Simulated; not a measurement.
# Sc, PBE0: a self-consistent calculation at fixed positions

Program: an electronic-structure code (development build), plane waves with its own PAW datasets. The cell is a known structure type with other elements put in, at an estimated volume. It was generated, and needn't be a real material.

## Input

Lengths are in Å, energies in eV and positions fractional. Keys for the starting density, mixing and convergence are left out.

```yaml
crystal:
  lattice:
    - [-1.781442, 1.781442, 1.781442]
    - [1.781442, -1.781442, 1.781442]
    - [1.781442, 1.781442, -1.781442]
  atoms:
    - { symbol: Sc, position: [0.0, 0.0, 0.0] }
kpoints:
  mp_grid: { grid: [4, 4, 4], shift: [0, 0, 0] }
magnetization:
  spin_polarized: false
scf:
  occupations: { method: fermi_dirac }
hamiltonian:
  pseudopotentials: { kind: paw }
  xc: pbe0
basis:
  ecutwfc: 420
```

## Result

The hybrid ran on the mesh above. Its free energy and density were then corrected to a 7×7×7 mesh, by adding the change that a PBE run showed between the two meshes.

- Free energy: -2135.9563 eV per cell, -2135.9563 eV per atom (its zero depends on the PAW datasets)
- Valence electrons: 11
- k-points at the start of the run: 8
- Spin: not polarised

Electrons near each atom are the smooth valence density's integral over a sphere (radii in Å: Sc 1.40). The spheres may overlap, only waves up to 11 Å⁻¹ are summed, and the values aren't ionic charges.

| Atom | Electrons |
|---|---|
| Sc 1 | 9.50 |

Long-wave Fourier components of the smooth valence density, as its integral over the cell times exp(-iG·r), in electrons:

| h k l | d, Å | Re | Im |
|---|---|---|---|
| 0 0 1 | 2.519 | 5.28 | 0.00 |
| 0 1 0 | 2.519 | 5.28 | 0.00 |
| 0 1 -1 | 2.519 | 5.28 | 0.00 |
| 1 0 0 | 2.519 | 5.28 | 0.00 |
| 1 0 -1 | 2.519 | 5.28 | 0.00 |
| 1 -1 0 | 2.519 | 5.28 | 0.00 |
| 1 1 -1 | 1.781 | 3.52 | 0.00 |
| 1 -1 1 | 1.781 | 3.52 | 0.00 |
| 1 -1 -1 | 1.781 | 3.52 | 0.00 |
| 0 1 1 | 1.454 | 2.22 | 0.00 |
| 0 1 -2 | 1.454 | 2.22 | 0.00 |
| 0 2 -1 | 1.454 | 2.22 | 0.00 |
| 1 0 1 | 1.454 | 2.22 | 0.00 |
| 1 0 -2 | 1.454 | 2.22 | 0.00 |

This state isn't known to be the ground state.
